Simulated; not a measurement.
# LaBi2O4I, r2SCAN: a self-consistent calculation at fixed positions

Program: an electronic-structure code (development build), plane waves with its own PAW datasets. The cell is a known structure type with other elements put in, at an estimated volume. It was generated, and needn't be a real material.

## Input

Lengths are in Å, energies in eV and positions fractional. Keys for the starting density, mixing and convergence are left out.

```yaml
crystal:
  lattice:
    - [3.989355, 0.0, 0.0]
    - [0.0, 3.989355, 0.0]
    - [0.0, 0.0, 9.733306]
  atoms:
    - { symbol: La, position: [0.0, 0.0, 0.0] }
    - { symbol: Bi, position: [0.5, 0.5, 0.7396] }
    - { symbol: Bi, position: [0.5, 0.5, 0.2604] }
    - { symbol: O, position: [0.5, 0.0, 0.856] }
    - { symbol: O, position: [0.0, 0.5, 0.856] }
    - { symbol: O, position: [0.5, 0.0, 0.144] }
    - { symbol: O, position: [0.0, 0.5, 0.144] }
    - { symbol: I, position: [0.0, 0.0, 0.5] }
kpoints:
  mp_grid: { grid: [5, 5, 2], shift: [0.0, 0.0, 0.0] }
magnetization:
  spin_polarized: false
scf:
  occupations: { method: fermi_dirac }
  lower_state_search: "off"
hamiltonian:
  pseudopotentials: { kind: paw }
  xc: r2scan
basis:
  ecutwfc: 500
```

## Result

- Free energy: -40894.8785 eV per cell, -5111.8598 eV per atom (its zero depends on the PAW datasets)
- Energy extrapolated to zero smearing: -40894.8785 eV per cell
- Valence electrons: 82
- k-points at the start of the run: 12
- Spin: not polarised

Electrons near each atom are the smooth valence density's integral over a sphere (radii in Å: La 1.40, Bi 1.40, O 0.95, I 1.40). The spheres may overlap, only waves up to 11 Å⁻¹ are summed, and the values aren't ionic charges.

| Atom | Electrons |
|---|---|
| La 1 | 8.31 |
| Bi 2 | 12.61 |
| Bi 3 | 12.61 |
| O 4 | 5.71 |
| O 5 | 5.71 |
| O 6 | 5.71 |
| O 7 | 5.71 |
| I 8 | 15.14 |

Long-wave Fourier components of the smooth valence density, as its integral over the cell times exp(-iG·r), in electrons:

| h k l | d, Å | Re | Im |
|---|---|---|---|
| 0 0 1 | 9.733 | 6.47 | 0.00 |
| 0 0 2 | 4.867 | -6.54 | 0.00 |
| 0 1 0 | 3.989 | -1.34 | 0.00 |
| 1 0 0 | 3.989 | -1.34 | 0.00 |
| 0 1 1 | 3.691 | -5.00 | 0.00 |
| 0 1 -1 | 3.691 | -5.00 | 0.00 |
| 1 0 1 | 3.691 | -5.00 | 0.00 |
| 1 0 -1 | 3.691 | -5.00 | 0.00 |
| 0 0 3 | 3.244 | -20.2 | 0.00 |
| 0 1 2 | 3.085 | 30.6 | 0.00 |
| 0 1 -2 | 3.085 | 30.6 | 0.00 |
| 1 0 2 | 3.085 | 30.6 | 0.00 |
| 1 0 -2 | 3.085 | 30.6 | 0.00 |
| 1 1 0 | 2.821 | 10.3 | 0.00 |

This state isn't known to be the ground state.
